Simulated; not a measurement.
# Ga2Ge2Li2, PBE: a self-consistent calculation at fixed positions

Program: an electronic-structure code (development build), plane waves with its own PAW datasets. The cell is disordered. It was generated, and needn't be a real material.

## Input

Lengths are in Å, energies in eV and positions fractional. Keys for the starting density, mixing and convergence are left out.

```yaml
crystal:
  lattice:
    - [4.697025, 0.66502, 0.274664]
    - [0.719741, 4.537965, -0.446694]
    - [-0.390752, 0.558608, 5.366784]
  atoms:
    - { symbol: Ga, position: [0.513933, 0.374192, 0.534292] }
    - { symbol: Ga, position: [0.120142, 0.93682, 0.059775] }
    - { symbol: Ge, position: [0.217952, 0.962434, 0.542777] }
    - { symbol: Ge, position: [0.537471, 0.364318, 0.02844] }
    - { symbol: Li, position: [0.764504, 0.788858, 0.723571] }
    - { symbol: Li, position: [0.978585, 0.479973, 0.293983] }
kpoints:
  mp_grid: { grid: [4, 4, 4], shift: [0.0, 0.5, 0.0] }
magnetization:
  spin_polarized: false
scf:
  occupations: { method: fermi_dirac }
  lower_state_search: "off"
hamiltonian:
  pseudopotentials: { kind: paw }
  xc: pbe
basis:
  ecutwfc: 420
```

## Result

- Free energy: -16565.5834 eV per cell, -2760.9306 eV per atom (its zero depends on the PAW datasets)
- Energy extrapolated to zero smearing: -16565.5342 eV per cell
- Valence electrons: 60
- k-points at the start of the run: 32
- Spin: not polarised

Electrons near each atom are the smooth valence density's integral over a sphere (radii in Å: Ga 1.40, Ge 1.40, Li 1.40). The spheres may overlap, only waves up to 11 Å⁻¹ are summed, and the values aren't ionic charges.

| Atom | Electrons |
|---|---|
| Ga 1 | 11.98 |
| Ga 2 | 11.84 |
| Ge 3 | 12.86 |
| Ge 4 | 12.73 |
| Li 5 | 2.71 |
| Li 6 | 2.80 |

Long-wave Fourier components of the smooth valence density, as the integral over the cell of the density times exp(-iG·r), in electrons:

| h k l | d, Å | Re | Im |
|---|---|---|---|
| 0 0 1 | 5.410 | -1.35 | -0.61 |
| 1 0 0 | 4.553 | -9.43 | -12.6 |
| 0 1 0 | 4.423 | 4.30 | -7.61 |
| 1 1 0 | 3.755 | 26.6 | -0.43 |
| 1 0 1 | 3.487 | 2.38 | 0.76 |
| 1 0 -1 | 3.480 | 4.75 | 8.86 |
| 0 1 -1 | 3.435 | 0.31 | -1.56 |
| 0 1 1 | 3.414 | -2.34 | 1.49 |
| 1 1 -1 | 3.090 | 5.91 | 7.36 |
| 1 1 1 | 3.080 | 5.57 | 3.44 |
| 1 -1 0 | 2.798 | 13.0 | -31.7 |
| 0 0 2 | 2.705 | 27.0 | -16.8 |
| 1 -1 1 | 2.490 | 1.67 | 2.29 |
| 1 -1 -1 | 2.480 | 3.07 | -2.35 |

This state isn't known to be the ground state.
